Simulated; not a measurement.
# Tl2S4Ge2, r2SCAN: a self-consistent calculation at fixed positions

Program: an electronic-structure code (development build), plane waves with its own PAW datasets. The cell is a known structure type with other elements put in, at an estimated volume. It was generated, and needn't be a real material.

## Input

Lengths are in Å, energies in eV and positions fractional. Keys for the starting density, mixing and convergence are left out.

```yaml
crystal:
  lattice:
    - [3.709382, 0.0, 0.0]
    - [-1.854691, 3.212423, 0.0]
    - [0.0, 0.0, 14.516245]
  atoms:
    - { symbol: Tl, position: [0.3333, 0.6667, 0.5] }
    - { symbol: S, position: [0.0, 0.0, 0.333] }
    - { symbol: S, position: [0.0, 0.0, 0.667] }
    - { symbol: S, position: [0.3333, 0.6667, 0.167] }
    - { symbol: S, position: [0.3334, 0.6667, 0.833] }
    - { symbol: Tl, position: [0.0, 0.0, 0.0] }
    - { symbol: Ge, position: [0.6667, 0.3333, 0.25] }
    - { symbol: Ge, position: [0.6666, 0.3333, 0.75] }
kpoints:
  mp_grid: { grid: [6, 6, 2], shift: [0.0, 0.0, 0.5] }
magnetization:
  spin_polarized: false
scf:
  occupations: { method: fermi_dirac }
  lower_state_search: "off"
hamiltonian:
  pseudopotentials: { kind: paw }
  xc: r2scan
basis:
  ecutwfc: 500
```

## Result

- Free energy: -35147.8540 eV per cell, -4393.4817 eV per atom (its zero depends on the PAW datasets)
- Energy extrapolated to zero smearing: -35147.7821 eV per cell
- Valence electrons: 78
- k-points at the start of the run: 36
- Spin: not polarised

Electrons near each atom are the smooth valence density's integral over a sphere (radii in Å: Tl 1.40, S 1.32, Ge 1.40). The spheres may overlap, only waves up to 11 Å⁻¹ are summed, and the values aren't ionic charges.

| Atom | Electrons |
|---|---|
| Tl 1 | 11.20 |
| S 2 | 5.39 |
| S 3 | 5.39 |
| S 4 | 5.38 |
| S 5 | 5.39 |
| Tl 6 | 11.20 |
| Ge 7 | 13.01 |
| Ge 8 | 13.01 |

Long-wave Fourier components of the smooth valence density, as its integral over the cell times exp(-iG·r), in electrons:

| h k l | d, Å | Re | Im |
|---|---|---|---|
| 0 0 2 | 7.258 | -13.4 | 0.00 |
| 0 0 4 | 3.629 | 30.6 | 0.00 |
| 0 1 0 | 3.212 | -3.26 | -5.66 |
| 1 0 0 | 3.212 | -3.27 | 5.65 |
| 1 -1 0 | 3.212 | -3.27 | -5.66 |
| 0 1 1 | 3.136 | 6.60 | -3.81 |
| 0 1 -1 | 3.136 | 6.60 | -3.81 |
| 1 0 1 | 3.136 | 6.61 | 3.81 |
| 1 0 -1 | 3.136 | 6.60 | 3.82 |
| 1 -1 1 | 3.136 | 6.61 | -3.81 |
| 1 -1 -1 | 3.136 | 6.61 | -3.82 |
| 0 1 2 | 2.938 | 11.6 | 20.1 |
| 0 1 -2 | 2.938 | 11.6 | 20.1 |
| 1 0 2 | 2.938 | 11.6 | -20.1 |

This state isn't known to be the ground state.
